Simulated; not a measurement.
# Zn2CaSb2, r2SCAN: a self-consistent calculation at fixed positions

Program: an electronic-structure code (development build), plane waves with its own PAW datasets. The cell matches entry 7221359 of the Crystallography Open Database, at 0.978 times its volume per atom.

## Input

Lengths are in Å, energies in eV and positions fractional. Keys for the starting density, mixing and convergence are left out.

```yaml
crystal:
  lattice:
    - [4.40761, 0.0, 0.0]
    - [-2.203805, 3.817103, 0.0]
    - [0.0, 0.0, 7.407881]
  atoms:
    - { symbol: Zn, position: [0.3333, 0.6667, 0.6307] }
    - { symbol: Zn, position: [0.6667, 0.3333, 0.3693] }
    - { symbol: Ca, position: [0.0, 0.0, 0.0] }
    - { symbol: Sb, position: [0.3333, 0.6667, 0.2571] }
    - { symbol: Sb, position: [0.6667, 0.3333, 0.7429] }
kpoints:
  mp_grid: { grid: [5, 5, 3], shift: [0.0, 0.0, 0.5] }
magnetization:
  spin_polarized: false
scf:
  occupations: { method: fermi_dirac }
  lower_state_search: "off"
hamiltonian:
  pseudopotentials: { kind: paw }
  xc: r2scan
basis:
  ecutwfc: 500
```

## Result

- Free energy: -21474.0413 eV per cell, -4294.8083 eV per atom (its zero depends on the PAW datasets)
- Energy extrapolated to zero smearing: -21474.0371 eV per cell
- Valence electrons: 64
- k-points at the start of the run: 24
- Spin: not polarised

Electrons near each atom are the smooth valence density's integral over a sphere (radii in Å: Zn 1.40, Ca 1.40, Sb 1.40). The spheres may overlap, only waves up to 11 Å⁻¹ are summed, and the values aren't ionic charges.

| Atom | Electrons |
|---|---|
| Zn 1 | 11.23 |
| Zn 2 | 11.23 |
| Ca 3 | 8.43 |
| Sb 4 | 13.31 |
| Sb 5 | 13.31 |

Long-wave Fourier components of the smooth valence density, as its integral over the cell times exp(-iG·r), in electrons:

| h k l | d, Å | Re | Im |
|---|---|---|---|
| 0 0 1 | 7.408 | -7.66 | 0.00 |
| 0 1 0 | 3.817 | -13.5 | 0.00 |
| 1 0 0 | 3.817 | -13.5 | 0.00 |
| 1 -1 0 | 3.817 | -13.5 | 0.00 |
| 0 0 2 | 3.704 | -15.6 | 0.00 |
| 1 0 1 | 3.393 | 6.98 | 0.00 |
| 1 0 -1 | 3.393 | 18.3 | 0.00 |
| 0 1 1 | 3.393 | 18.3 | 0.00 |
| 0 1 -1 | 3.393 | 6.98 | 0.00 |
| 1 -1 1 | 3.393 | 18.3 | 0.00 |
| 1 -1 -1 | 3.393 | 6.99 | 0.00 |
| 0 1 2 | 2.658 | 25.9 | 0.00 |
| 0 1 -2 | 2.658 | 1.19 | 0.00 |
| 1 0 2 | 2.658 | 1.19 | 0.00 |

This state isn't known to be the ground state.
